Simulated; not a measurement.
# P7Hg6, r2SCAN: a self-consistent calculation at fixed positions

Program: an electronic-structure code (development build), plane waves with its own PAW datasets. The cell is a crystal's, with a point defect. It was generated, and needn't be a real material.

## Input

Lengths are in Å, energies in eV and positions fractional. Keys for the starting density, mixing and convergence are left out.

```yaml
crystal:
  lattice:
    - [-4.225162, 4.181066, 4.156367]
    - [4.294091, -4.094949, 4.139179]
    - [4.284124, 4.153911, -4.07025]
  atoms:
    - { symbol: P, position: [0.164506, 0.166931, 0.151871] }
    - { symbol: P, position: [0.824401, 0.500624, 0.010953] }
    - { symbol: P, position: [0.519525, 0.01893, 0.337417] }
    - { symbol: P, position: [0.988032, 0.828162, 0.498954] }
    - { symbol: P, position: [0.3109, 0.469467, 0.988218] }
    - { symbol: P, position: [0.680514, 0.693608, 0.685222] }
    - { symbol: P, position: [0.480339, 0.97915, 0.820813] }
    - { symbol: Hg, position: [0.244595, 0.628323, 0.375882] }
    - { symbol: Hg, position: [0.349208, 0.250163, 0.611298] }
    - { symbol: Hg, position: [0.753106, 0.856211, 0.123597] }
    - { symbol: Hg, position: [0.148986, 0.768025, 0.865509] }
    - { symbol: Hg, position: [0.610538, 0.402505, 0.239064] }
    - { symbol: Hg, position: [0.875203, 0.113933, 0.747713] }
kpoints:
  mp_grid: { grid: [3, 3, 3], shift: [0.0, 0.0, 0.0] }
magnetization:
  spin_polarized: false
scf:
  occupations: { method: fermi_dirac, width: 0.018 }
  lower_state_search: "off"
hamiltonian:
  pseudopotentials: { kind: paw }
  xc: r2scan
total_charge: 1
basis:
  ecutwfc: 500
```

## Result

- Free energy: -88280.7597 eV per cell, -6790.8277 eV per atom (its zero depends on the PAW datasets)
- Energy extrapolated to zero smearing: -88280.7550 eV per cell
- Valence electrons: 154
- k-points at the start of the run: 14
- Spin: not polarised

Electrons near each atom are the smooth valence density's integral over a sphere (radii in Å: P 1.39, Hg 1.40). The spheres may overlap, only waves up to 11 Å⁻¹ are summed, and the values aren't ionic charges.

| Atom | Electrons |
|---|---|
| P 1 | 4.04 |
| P 2 | 4.01 |
| P 3 | 3.95 |
| P 4 | 4.08 |
| P 5 | 4.09 |
| P 6 | 4.02 |
| P 7 | 4.04 |
| Hg 8 | 18.45 |
| Hg 9 | 18.45 |
| Hg 10 | 18.50 |
| Hg 11 | 18.53 |
| Hg 12 | 18.54 |
| Hg 13 | 18.52 |

Long-wave Fourier components of the smooth valence density, as its integral over the cell times exp(-iG·r), in electrons:

| h k l | d, Å | Re | Im |
|---|---|---|---|
| 0 0 1 | 6.018 | 3.33 | 0.35 |
| 0 1 0 | 6.011 | 1.95 | 7.65 |
| 1 0 0 | 5.940 | -3.09 | -4.42 |
| 1 -1 0 | 5.936 | 10.4 | -2.29 |
| 1 0 -1 | 5.915 | -1.91 | 0.05 |
| 0 1 -1 | 5.819 | -3.05 | -8.83 |
| 1 -1 -1 | 4.288 | 3.08 | 3.70 |
| 1 -1 1 | 4.167 | -3.71 | -3.28 |
| 1 1 -1 | 4.147 | 0.01 | -8.48 |
| 0 1 1 | 3.513 | 19.0 | 38.5 |
| 1 0 1 | 3.464 | 21.9 | 37.8 |
| 1 1 0 | 3.457 | 20.8 | 32.2 |
| 1 -2 0 | 3.455 | 15.6 | 40.3 |
| 1 0 -2 | 3.449 | -26.0 | -32.9 |

This state isn't known to be the ground state.
